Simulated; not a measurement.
# Lu4Br4O4, PBE: a self-consistent calculation at fixed positions

Program: an electronic-structure code (development build), plane waves with its own PAW datasets. The cell is a crystal's, with a point defect. It was generated, and needn't be a real material.

## Input

Lengths are in Å, energies in eV and positions fractional. Keys for the starting density, mixing and convergence are left out.

```yaml
crystal:
  lattice:
    - [7.200416, -0.1876, 0.004325]
    - [-0.0938, 3.611538, 0.060457]
    - [3.605006, 0.04036, 8.3145]
  atoms:
    - { symbol: Lu, position: [0.175941, 0.743207, 0.37341] }
    - { symbol: Br, position: [0.697062, 0.781347, 0.364489] }
    - { symbol: Lu, position: [0.31925, 0.278473, 0.627914] }
    - { symbol: Lu, position: [0.809602, 0.246595, 0.640755] }
    - { symbol: Br, position: [0.033968, 0.239674, 0.177335] }
    - { symbol: Br, position: [0.552689, 0.263407, 0.174286] }
    - { symbol: Br, position: [0.465227, 0.747722, 0.828358] }
    - { symbol: Lu, position: [0.972479, 0.748703, 0.827369] }
    - { symbol: O, position: [0.129602, 0.261365, 0.495967] }
    - { symbol: O, position: [0.627055, 0.2464, 0.497109] }
    - { symbol: O, position: [0.368714, 0.734155, 0.501975] }
    - { symbol: O, position: [0.870765, 0.761436, 0.505208] }
kpoints:
  mp_grid: { grid: [3, 5, 2], shift: [0.5, 0.0, 0.5] }
magnetization:
  spin_polarized: false
scf:
  occupations: { method: fermi_dirac, width: 0.0187 }
  lower_state_search: "off"
hamiltonian:
  pseudopotentials: { kind: paw }
  xc: pbe
basis:
  ecutwfc: 420
```

## Result

- Free energy: -72336.6867 eV per cell, -6028.0572 eV per atom (its zero depends on the PAW datasets)
- Energy extrapolated to zero smearing: -72336.6796 eV per cell
- Valence electrons: 152
- k-points at the start of the run: 15
- Spin: not polarised

Electrons near each atom are the smooth valence density's integral over a sphere (radii in Å: Lu 1.40, Br 1.40, O 0.95). The spheres may overlap, only waves up to 11 Å⁻¹ are summed, and the values aren't ionic charges.

| Atom | Electrons |
|---|---|
| Lu 1 | 23.44 |
| Br 2 | 6.22 |
| Lu 3 | 23.62 |
| Lu 4 | 23.38 |
| Br 5 | 6.11 |
| Br 6 | 6.08 |
| Br 7 | 6.12 |
| Lu 8 | 22.89 |
| O 9 | 5.88 |
| O 10 | 5.70 |
| O 11 | 5.83 |
| O 12 | 5.81 |

Long-wave Fourier components of the smooth valence density, as the integral over the cell of the density times exp(-iG·r), in electrons:

| h k l | d, Å | Re | Im |
|---|---|---|---|
| 0 0 1 | 8.309 | -55.4 | 28.6 |
| 1 0 1 | 6.607 | -10.6 | 21.4 |
| 1 0 0 | 6.595 | 23.8 | -11.2 |
| 1 0 2 | 4.394 | 2.49 | 16.4 |
| 1 0 -1 | 4.383 | 15.9 | 4.48 |
| 0 0 2 | 4.154 | -3.90 | -2.65 |
| 0 1 0 | 3.606 | -3.74 | -0.22 |
| 2 0 1 | 3.597 | -3.05 | -0.63 |
| 0 1 1 | 3.349 | 19.4 | 13.9 |
| 2 0 2 | 3.304 | 22.1 | 18.8 |
| 2 0 0 | 3.298 | -13.5 | 13.8 |
| 0 1 -1 | 3.269 | -14.6 | 17.9 |
| 1 -1 0 | 3.248 | -10.2 | -16.9 |
| 1 -1 1 | 3.213 | 15.4 | 6.60 |

This state isn't known to be the ground state.
